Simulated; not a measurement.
# Ir2Ga4, LDA +U with spin-orbit coupling: a self-consistent calculation at fixed positions

Program: an electronic-structure code (development build), plane waves with its own PAW datasets. The cell is a known structure type with other elements put in, at an estimated volume. It was generated, and needn't be a real material.

## Input

Lengths are in Å, energies in eV and positions fractional. Keys for the starting density, mixing and convergence are left out.

```yaml
crystal:
  lattice:
    - [5.229146, 0.0, 0.0]
    - [0.0, 5.896648, 0.0]
    - [0.0, 0.0, 2.821824]
  atoms:
    - { symbol: Ir, position: [0.0, 0.0, 0.0], spin: 1, spin_axis: [0.0, 0.0, 1.0] }
    - { symbol: Ir, position: [0.5, 0.5, 0.5], spin: 1, spin_axis: [0.0, 0.0, 1.0] }
    - { symbol: Ga, position: [0.18045, 0.35889, 0.0] }
    - { symbol: Ga, position: [0.81955, 0.64111, 0.0] }
    - { symbol: Ga, position: [0.68045, 0.14111, 0.5] }
    - { symbol: Ga, position: [0.31955, 0.85889, 0.5] }
kpoints:
  mp_grid: { grid: [4, 3, 6], shift: [0.5, 0.5, 0.5] }
magnetization:
  noncollinear: true
  spin_orbit: true
scf:
  occupations: { method: fermi_dirac, width: 0.0425 }
hamiltonian:
  pseudopotentials: { kind: paw_fr }
  xc: lda
  hubbard:
    projectors: all-electron-ortho-atomic
    sites: [{ species: Ir, l: d, u_eff: 2.93 }]
basis:
  ecutwfc: 420
```

## Result

- Free energy: -38211.2061 eV per cell, -6368.5343 eV per atom (its zero depends on the PAW datasets)
- Energy extrapolated to zero smearing: -38211.1970 eV per cell
- Valence electrons: 86
- k-points at the start of the run: 12
- Spin: spinor wavefunctions, with every site's spin moment under 0.01 μB

Electrons near each atom are the smooth valence density's integral over a sphere (radii in Å: Ir 1.40, Ga 1.40). The spheres may overlap, only waves up to 11 Å⁻¹ are summed, and the values aren't ionic charges.

| Atom | Electrons |
|---|---|
| Ir 1 | 16.69 |
| Ir 2 | 16.69 |
| Ga 3 | 12.73 |
| Ga 4 | 12.73 |
| Ga 5 | 12.73 |
| Ga 6 | 12.73 |

Eigenvalues of the Hubbard occupation matrices (spin and orbital together):

- Ir 1 5d: 0.73 0.73 0.78 0.78 0.84 0.84 0.89 0.89 0.93 0.93
- Ir 2 5d: 0.73 0.73 0.78 0.78 0.84 0.84 0.89 0.89 0.93 0.93

Long-wave Fourier components of the smooth valence density, as its integral over the cell times exp(-iG·r), in electrons:

| h k l | d, Å | Re | Im |
|---|---|---|---|
| 1 1 0 | 3.912 | 13.8 | 0.00 |
| 1 -1 0 | 3.912 | 13.8 | 0.00 |
| 0 2 0 | 2.948 | 12.5 | 0.00 |
| 2 0 0 | 2.615 | -4.29 | 0.00 |
| 1 2 0 | 2.568 | 29.4 | 0.00 |
| 1 -2 0 | 2.568 | -29.4 | 0.00 |
| 0 1 1 | 2.545 | -4.09 | 0.00 |
| 0 1 -1 | 2.545 | -4.09 | 0.00 |
| 1 0 1 | 2.483 | 29.9 | 0.00 |
| 1 0 -1 | 2.483 | 29.9 | 0.00 |
| 2 1 0 | 2.390 | -18.8 | 0.00 |
| 2 -1 0 | 2.390 | 18.8 | 0.00 |
| 1 1 1 | 2.289 | -21.5 | 0.00 |
| 1 1 -1 | 2.289 | -21.5 | 0.00 |

This state isn't known to be the ground state.
